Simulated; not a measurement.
# Os2O6Cs2, PBEsol +U: a self-consistent calculation at fixed positions

Program: an electronic-structure code (development build), plane waves with its own PAW datasets. The cell is a known structure type with other elements put in, at an estimated volume. It was generated, and needn't be a real material.

## Input

Lengths are in Å, energies in eV and positions fractional. Keys for the starting density, mixing and convergence are left out.

```yaml
crystal:
  lattice:
    - [0.0, 3.83475663, 3.83475663]
    - [3.83475663, 0.0, 3.83475663]
    - [3.83475663, 3.83475663, 0.0]
  atoms:
    - { symbol: Os, position: [0.0, 0.0, 0.0], spin: 3.0 }
    - { symbol: Os, position: [0.5, 0.5, 0.5], spin: -3.0 }
    - { symbol: O, position: [0.75, 0.25, 0.25] }
    - { symbol: O, position: [0.25, 0.75, 0.75] }
    - { symbol: O, position: [0.25, 0.75, 0.25] }
    - { symbol: O, position: [0.75, 0.25, 0.75] }
    - { symbol: O, position: [0.25, 0.25, 0.75] }
    - { symbol: O, position: [0.75, 0.75, 0.25] }
    - { symbol: Cs, position: [0.25, 0.25, 0.25] }
    - { symbol: Cs, position: [0.75, 0.75, 0.75] }
kpoints:
  mp_grid: { grid: [4, 4, 4], shift: [0.0, 0.0, 0.0] }
magnetization:
  spin_polarized: true
scf:
  occupations: { method: gaussian, width: 0.0267 }
hamiltonian:
  pseudopotentials: { kind: paw }
  xc: pbesol
  hubbard:
    projectors: all-electron-ortho-atomic
    sites: [{ species: Os, l: d, u_eff: 1.99 }]
basis:
  ecutwfc: 420
```

## Result

- Free energy: -37028.7501 eV per cell, -3702.8750 eV per atom (its zero depends on the PAW datasets)
- Energy extrapolated to zero smearing: -37028.7501 eV per cell
- Valence electrons: 86
- k-points at the start of the run: 8
- Spin: collinear
- Total spin moment of the cell: about 0.0 μB

Electrons near each atom are the smooth valence density's integral over a sphere (radii in Å: Os 1.40, O 0.95, Cs 1.40). The spheres may overlap, only waves up to 11 Å⁻¹ are summed, and the values aren't ionic charges. The spin moments are the program's own, from other spheres that don't overlap.

| Atom | Electrons | Spin moment, μB |
|---|---|---|
| Os 1 | 15.93 | 0.76 |
| Os 2 | 15.93 | -0.76 |
| O 3 | 5.82 | 0.00 |
| O 4 | 5.82 | 0.00 |
| O 5 | 5.82 | 0.00 |
| O 6 | 5.82 | 0.00 |
| O 7 | 5.82 | 0.00 |
| O 8 | 5.82 | 0.00 |
| Cs 9 | 6.97 | 0.00 |
| Cs 10 | 6.97 | 0.00 |

Long-wave Fourier components of the smooth valence density, as its integral over the cell times exp(-iG·r), in electrons:

| h k l | d, Å | Re | Im |
|---|---|---|---|
| 0 1 1 | 3.835 | 22.6 | 0.00 |
| 1 0 1 | 3.835 | 22.6 | 0.00 |
| 1 1 0 | 3.835 | 22.6 | 0.00 |
| 0 1 -1 | 2.712 | 12.4 | 0.00 |
| 1 0 -1 | 2.712 | 12.4 | 0.00 |
| 1 1 2 | 2.712 | 12.4 | 0.00 |
| 1 2 1 | 2.712 | 12.4 | 0.00 |
| 1 -1 0 | 2.712 | 12.4 | 0.00 |
| 2 1 1 | 2.712 | 12.4 | 0.00 |
| 0 0 2 | 2.214 | -10.6 | 0.00 |
| 0 2 0 | 2.214 | -10.6 | 0.00 |
| 2 0 0 | 2.214 | -10.6 | 0.00 |
| 2 2 2 | 2.214 | -10.6 | 0.00 |
| 0 2 2 | 1.917 | 27.2 | 0.00 |

This state isn't known to be the ground state.
